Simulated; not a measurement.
# Cl12Lu2Fe2, r2SCAN: a self-consistent calculation at fixed positions

Program: an electronic-structure code (development build), plane waves with its own PAW datasets. The cell is a known structure type with other elements put in, then strained and with its atoms displaced. It was generated, and needn't be a real material.

## Input

Lengths are in Å, energies in eV and positions fractional. Keys for the starting density, mixing and convergence are left out.

```yaml
crystal:
  lattice:
    - [3.244174, 5.51187, 0.22603]
    - [-3.199698, 5.486192, 0.044744]
    - [0.340351, 0.293502, 11.62003]
  atoms:
    - { symbol: Cl, position: [0.33419, 0.965979, 0.633461] }
    - { symbol: Cl, position: [0.710196, 0.312234, 0.618652] }
    - { symbol: Cl, position: [0.966585, 0.683225, 0.624832] }
    - { symbol: Cl, position: [0.688178, 0.971045, 0.862688] }
    - { symbol: Cl, position: [0.979679, 0.352634, 0.87303] }
    - { symbol: Cl, position: [0.316901, 0.686647, 0.882037] }
    - { symbol: Cl, position: [0.67434, 0.056752, 0.357205] }
    - { symbol: Cl, position: [0.29256, 0.68855, 0.365877] }
    - { symbol: Cl, position: [0.025025, 0.30079, 0.362197] }
    - { symbol: Cl, position: [0.326422, 0.022251, 0.130489] }
    - { symbol: Cl, position: [0.04579, 0.647597, 0.122449] }
    - { symbol: Cl, position: [0.638309, 0.350429, 0.142636] }
    - { symbol: Lu, position: [0.671868, 0.658906, 0.736404] }
    - { symbol: Lu, position: [0.352452, 0.320042, 0.244636] }
    - { symbol: Fe, position: [0.992998, 0.991871, 0.757366] }
    - { symbol: Fe, position: [0.023165, 0.989438, 0.246875] }
kpoints:
  mp_grid: { grid: [3, 3, 2], shift: [0.0, 0.5, 0.0] }
magnetization:
  spin_polarized: false
scf:
  occupations: { method: fermi_dirac }
  lower_state_search: "off"
hamiltonian:
  pseudopotentials: { kind: paw }
  xc: r2scan
basis:
  ecutwfc: 500
```

## Result

- Free energy: -51483.0543 eV per cell, -3217.6909 eV per atom (its zero depends on the PAW datasets)
- Energy extrapolated to zero smearing: -51482.8098 eV per cell
- Valence electrons: 166
- k-points at the start of the run: 10
- Spin: not polarised

Electrons near each atom are the smooth valence density's integral over a sphere (radii in Å: Cl 1.28, Lu 1.40, Fe 1.40). The spheres may overlap, only waves up to 11 Å⁻¹ are summed, and the values aren't ionic charges.

| Atom | Electrons |
|---|---|
| Cl 1 | 6.24 |
| Cl 2 | 6.21 |
| Cl 3 | 6.31 |
| Cl 4 | 6.25 |
| Cl 5 | 6.17 |
| Cl 6 | 6.16 |
| Cl 7 | 6.30 |
| Cl 8 | 6.21 |
| Cl 9 | 6.25 |
| Cl 10 | 6.28 |
| Cl 11 | 6.19 |
| Cl 12 | 6.37 |
| Lu 13 | 23.11 |
| Lu 14 | 23.37 |
| Fe 15 | 15.08 |
| Fe 16 | 15.24 |

Long-wave Fourier components of the smooth valence density, as its integral over the cell times exp(-iG·r), in electrons:

| h k l | d, Å | Re | Im |
|---|---|---|---|
| 0 0 1 | 11.595 | 0.23 | -1.54 |
| 0 0 2 | 5.798 | -77.0 | -4.61 |
| 1 0 0 | 5.567 | 7.85 | -0.73 |
| 0 1 0 | 5.539 | 8.29 | 0.12 |
| 1 1 0 | 5.494 | 10.4 | 0.91 |
| 1 0 1 | 5.171 | -42.4 | -0.04 |
| 1 1 1 | 5.063 | 37.1 | -0.01 |
| 0 1 -1 | 5.046 | 40.6 | 1.07 |
| 0 1 1 | 4.952 | -41.8 | -1.79 |
| 1 0 -1 | 4.879 | 41.8 | -8.73 |
| 1 1 -1 | 4.872 | -37.8 | 5.91 |
| 1 0 2 | 4.174 | -1.54 | 3.85 |
| 1 1 2 | 4.090 | -9.30 | 3.31 |
| 0 1 -2 | 4.054 | -10.6 | -2.65 |

This state isn't known to be the ground state.
